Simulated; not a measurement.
# Cl2F2Ni, r2SCAN: a self-consistent calculation at fixed positions

Program: an electronic-structure code (development build), plane waves with its own PAW datasets. The system is an isolated atom, molecule or cluster in a periodic box.

## Input

Lengths are in Å, energies in eV and positions fractional. Keys for the starting density, mixing and convergence are left out.

```yaml
crystal:
  lattice:
    - [13.299876, 0.0, 0.0]
    - [0.0, 13.299876, 0.0]
    - [0.0, 0.0, 13.299876]
  atoms:
    - { symbol: Cl, position: [0.431721939, 0.412000446, 0.375021462] }
    - { symbol: F, position: [0.568278061, 0.587999554, 0.411176272] }
    - { symbol: F, position: [0.431721939, 0.412000446, 0.588823728] }
    - { symbol: Ni, position: [0.5, 0.5, 0.5], spin: 2 }
    - { symbol: Cl, position: [0.568278061, 0.587999554, 0.624978538] }
kpoints:
  mp_grid: { grid: [1, 1, 1], shift: [0.0, 0.0, 0.0] }
magnetization:
  spin_polarized: true
scf:
  occupations: { method: fermi_dirac, width: 0.0245 }
hamiltonian:
  pseudopotentials: { kind: paw }
  xc: r2scan
basis:
  ecutwfc: 500
```

## Result

- Free energy: -9629.0707 eV per cell, -1925.8141 eV per atom (its zero depends on the PAW datasets)
- Energy extrapolated to zero smearing: -9629.0696 eV per cell
- Valence electrons: 46
- k-points at the start of the run: 1
- Spin: collinear
- Total spin moment of the cell: about 2.0 μB

Electrons near each atom are the smooth valence density's integral over a sphere (radii in Å: Cl 1.28, F 0.96, Ni 1.38). The spheres may overlap, only waves up to 11 Å⁻¹ are summed, and the values aren't ionic charges. The spin moments are the program's own, from other spheres that don't overlap.

| Atom | Electrons | Spin moment, μB |
|---|---|---|
| Cl 1 | 6.03 | 0.21 |
| F 2 | 6.58 | 0.10 |
| F 3 | 6.58 | 0.10 |
| Ni 4 | 17.55 | 1.15 |
| Cl 5 | 6.03 | 0.21 |

Long-wave Fourier components of the smooth valence density, as its integral over the cell times exp(-iG·r), in electrons:

| h k l | d, Å | Re | Im |
|---|---|---|---|
| 0 0 1 | 13.300 | -38.8 | 0.00 |
| 0 1 0 | 13.300 | -40.8 | 0.00 |
| 1 0 0 | 13.300 | -42.5 | 0.00 |
| 0 1 1 | 9.404 | 34.0 | 0.00 |
| 0 1 -1 | 9.404 | 35.8 | 0.00 |
| 1 0 1 | 9.404 | 35.4 | 0.00 |
| 1 0 -1 | 9.404 | 36.8 | 0.00 |
| 1 1 0 | 9.404 | 31.9 | 0.00 |
| 1 -1 0 | 9.404 | 43.8 | 0.00 |
| 1 1 1 | 7.679 | -26.8 | 0.00 |
| 1 1 -1 | 7.679 | -29.3 | 0.00 |
| 1 -1 1 | 7.679 | -37.3 | 0.00 |
| 1 -1 -1 | 7.679 | -36.9 | 0.00 |
| 0 0 2 | 6.650 | 22.4 | 0.00 |

This state isn't known to be the ground state.
